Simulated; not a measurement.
# Ag2As4Ce2, PBE: a self-consistent calculation at fixed positions

Program: an electronic-structure code (development build), plane waves with its own PAW datasets. The cell is strained, with displaced atoms. It was generated, and needn't be a real material.

## Input

Lengths are in Å, energies in eV and positions fractional. Keys for the starting density, mixing and convergence are left out.

```yaml
crystal:
  lattice:
    - [4.151451, 0.072151, -0.084767]
    - [0.072151, 4.231536, -0.002657]
    - [-0.218819, -0.006858, 10.540757]
  atoms:
    - { symbol: Ag, position: [0.738961, 0.267309, 0.01589] }
    - { symbol: Ag, position: [0.245056, 0.732274, 0.012147] }
    - { symbol: As, position: [0.232769, 0.243392, 0.180142] }
    - { symbol: As, position: [0.742802, 0.738426, 0.826038] }
    - { symbol: Ce, position: [0.231474, 0.241528, 0.736893], spin: 1.0 }
    - { symbol: Ce, position: [0.724154, 0.755169, 0.271977], spin: -1.0 }
    - { symbol: As, position: [0.739688, 0.276059, 0.494462] }
    - { symbol: As, position: [0.220959, 0.747042, 0.498391] }
kpoints:
  mp_grid: { grid: [4, 4, 2], shift: [0.5, 0.5, 0.0] }
magnetization:
  spin_polarized: true
scf:
  occupations: { method: cold, width: 0.0217 }
hamiltonian:
  pseudopotentials: { kind: paw }
  xc: pbe
basis:
  ecutwfc: 420
```

## Result

- Free energy: -47762.6431 eV per cell, -5970.3304 eV per atom (its zero depends on the PAW datasets)
- Energy extrapolated to zero smearing: -47762.6427 eV per cell
- Valence electrons: 122
- k-points at the start of the run: 16
- Spin: collinear
- Total spin moment of the cell: about 0.2 μB

Electrons near each atom are the smooth valence density's integral over a sphere (radii in Å: Ag 1.40, As 1.40, Ce 1.40). The spheres may overlap, only waves up to 11 Å⁻¹ are summed, and the values aren't ionic charges. The spin moments are the program's own, from other spheres that don't overlap.

| Atom | Electrons | Spin moment, μB |
|---|---|---|
| Ag 1 | 18.10 | 0.00 |
| Ag 2 | 18.08 | 0.00 |
| As 3 | 14.11 | 0.01 |
| As 4 | 14.04 | -0.02 |
| Ce 5 | 9.26 | 0.76 |
| Ce 6 | 9.30 | -0.59 |
| As 7 | 13.87 | 0.01 |
| As 8 | 13.86 | 0.01 |

Long-wave Fourier components of the smooth valence density, as its integral over the cell times exp(-iG·r), in electrons:

| h k l | d, Å | Re | Im |
|---|---|---|---|
| 0 0 1 | 10.534 | 17.9 | -4.05 |
| 0 0 2 | 5.267 | 25.9 | -3.04 |
| 0 1 0 | 4.230 | -5.32 | 0.18 |
| 1 0 0 | 4.147 | 1.24 | 0.19 |
| 0 1 -1 | 3.925 | 7.21 | 0.61 |
| 0 1 1 | 3.925 | -9.94 | -0.81 |
| 1 0 -1 | 3.914 | 5.85 | -0.43 |
| 1 0 1 | 3.806 | -9.09 | 0.09 |
| 0 0 3 | 3.511 | -12.9 | -7.84 |
| 1 0 -2 | 3.325 | 19.7 | 2.29 |
| 0 1 -2 | 3.298 | 14.2 | 1.66 |
| 0 1 2 | 3.298 | -24.4 | 0.49 |
| 1 0 2 | 3.195 | -18.1 | -0.68 |
| 1 1 0 | 3.013 | 16.1 | -1.76 |

This state isn't known to be the ground state. An open f shell has many self-consistent states, and a run often ends in a higher one.
